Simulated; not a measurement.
# Cu2NiZn, PBE: a self-consistent calculation at fixed positions

Program: an electronic-structure code (development build), plane waves with its own PAW datasets. The cell is a crystal's, with a point defect. It was generated, and needn't be a real material.

## Input

Lengths are in Å, energies in eV and positions fractional. Keys for the starting density, mixing and convergence are left out.

```yaml
crystal:
  lattice:
    - [3.53104, 0.01746, -0.003125]
    - [0.01746, 3.568844, 0.017125]
    - [-0.003125, 0.017125, 3.533686]
  atoms:
    - { symbol: Cu, position: [0.483465, 0.472723, 0.954475] }
    - { symbol: Ni, position: [0.024899, 0.999441, 0.018758] }
    - { symbol: Zn, position: [0.990636, 0.513617, 0.481619] }
    - { symbol: Cu, position: [0.498249, 0.013906, 0.47491] }
kpoints:
  mp_grid: { grid: [5, 5, 5], shift: [0.0, 0.0, 0.5] }
magnetization:
  spin_polarized: false
scf:
  occupations: { method: fermi_dirac }
  lower_state_search: "off"
hamiltonian:
  pseudopotentials: { kind: paw }
  xc: pbe
basis:
  ecutwfc: 420
```

## Result

- Free energy: -22409.1737 eV per cell, -5602.2934 eV per atom (its zero depends on the PAW datasets)
- Energy extrapolated to zero smearing: -22409.1572 eV per cell
- Valence electrons: 68
- k-points at the start of the run: 63
- Spin: not polarised

Electrons near each atom are the smooth valence density's integral over a sphere (radii in Å: Cu 1.40, Ni 1.38, Zn 1.40). The spheres may overlap, only waves up to 11 Å⁻¹ are summed, and the values aren't ionic charges.

| Atom | Electrons |
|---|---|
| Cu 1 | 19.05 |
| Ni 2 | 17.99 |
| Zn 3 | 11.86 |
| Cu 4 | 19.08 |

Long-wave Fourier components of the smooth valence density, as the integral over the cell of the density times exp(-iG·r), in electrons:

| h k l | d, Å | Re | Im |
|---|---|---|---|
| 0 1 0 | 3.569 | 5.71 | -3.20 |
| 0 0 1 | 3.534 | 5.00 | -0.83 |
| 1 0 0 | 3.531 | -7.44 | -3.54 |
| 0 1 1 | 2.523 | -5.33 | -8.02 |
| 1 1 0 | 2.522 | 4.19 | 2.96 |
| 1 0 -1 | 2.500 | 4.85 | 0.43 |
| 0 1 -1 | 2.499 | -6.39 | 4.73 |
| 1 -1 0 | 2.498 | 4.72 | -5.25 |
| 1 0 1 | 2.495 | 5.22 | -7.47 |
| 1 1 1 | 2.058 | 38.1 | 4.82 |
| 1 1 -1 | 2.048 | 39.8 | -4.09 |
| 1 -1 -1 | 2.047 | 39.5 | -4.94 |
| 1 -1 1 | 2.032 | 38.7 | 4.14 |
| 0 2 0 | 1.784 | 34.9 | 0.76 |

This state isn't known to be the ground state. Spin polarisation was switched off, and a magnetic state may lie much lower.
